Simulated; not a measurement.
# Cl8Pa2, r2SCAN: a self-consistent calculation at fixed positions

Program: an electronic-structure code (development build), plane waves with its own PAW datasets. The cell is a known structure type with other elements put in, at an estimated volume. It was generated, and needn't be a real material.

## Input

Lengths are in Å, energies in eV and positions fractional. Keys for the starting density, mixing and convergence are left out.

```yaml
crystal:
  lattice:
    - [-4.235714, 4.235714, 3.819535]
    - [4.235714, -4.235714, 3.819535]
    - [4.235714, 4.235714, -3.819535]
  atoms:
    - { symbol: Cl, position: [0.361, 0.804, 0.557] }
    - { symbol: Cl, position: [0.804, 0.747, 0.443] }
    - { symbol: Cl, position: [0.747, 0.804, 0.943] }
    - { symbol: Cl, position: [0.804, 0.361, 0.057] }
    - { symbol: Cl, position: [0.639, 0.196, 0.443] }
    - { symbol: Cl, position: [0.196, 0.639, 0.943] }
    - { symbol: Cl, position: [0.253, 0.196, 0.057] }
    - { symbol: Cl, position: [0.196, 0.253, 0.557] }
    - { symbol: Pa, position: [0.125, 0.875, 0.25] }
    - { symbol: Pa, position: [0.875, 0.125, 0.75] }
kpoints:
  mp_grid: { grid: [3, 3, 3], shift: [0.5, 0.5, 0.5] }
magnetization:
  spin_polarized: false
scf:
  occupations: { method: fermi_dirac, width: 0.0827 }
  lower_state_search: "off"
hamiltonian:
  pseudopotentials: { kind: paw }
  xc: r2scan
basis:
  ecutwfc: 500
```

## Result

- Free energy: -36004.7610 eV per cell, -3600.4761 eV per atom (its zero depends on the PAW datasets)
- Energy extrapolated to zero smearing: -36004.5870 eV per cell
- Valence electrons: 82
- k-points at the start of the run: 6
- Spin: not polarised

Electrons near each atom are the smooth valence density's integral over a sphere (radii in Å: Cl 1.28, Pa 1.40). The spheres may overlap, only waves up to 11 Å⁻¹ are summed, and the values aren't ionic charges.

| Atom | Electrons |
|---|---|
| Cl 1 | 6.26 |
| Cl 2 | 6.26 |
| Cl 3 | 6.26 |
| Cl 4 | 6.26 |
| Cl 5 | 6.26 |
| Cl 6 | 6.26 |
| Cl 7 | 6.26 |
| Cl 8 | 6.26 |
| Pa 9 | 9.57 |
| Pa 10 | 9.57 |

Long-wave Fourier components of the smooth valence density, as its integral over the cell times exp(-iG·r), in electrons:

| h k l | d, Å | Re | Im |
|---|---|---|---|
| 0 1 0 | 5.673 | 13.1 | 0.00 |
| 0 1 -1 | 5.673 | -13.1 | 0.00 |
| 1 0 0 | 5.673 | 13.1 | 0.00 |
| 1 0 -1 | 5.673 | 13.1 | 0.00 |
| 1 -1 -1 | 4.236 | 19.3 | 0.00 |
| 1 -1 1 | 4.236 | -19.3 | 0.00 |
| 2 -1 -1 | 3.394 | -1.54 | 0.00 |
| 0 1 1 | 3.394 | -1.54 | 0.00 |
| 0 1 -2 | 3.394 | 1.54 | 0.00 |
| 1 0 1 | 3.394 | 1.54 | 0.00 |
| 1 0 -2 | 3.394 | 1.54 | 0.00 |
| 1 -2 0 | 3.394 | 1.54 | 0.00 |
| 1 -2 1 | 3.394 | 1.54 | 0.00 |
| 2 -1 0 | 3.394 | 1.54 | 0.00 |

This state isn't known to be the ground state.
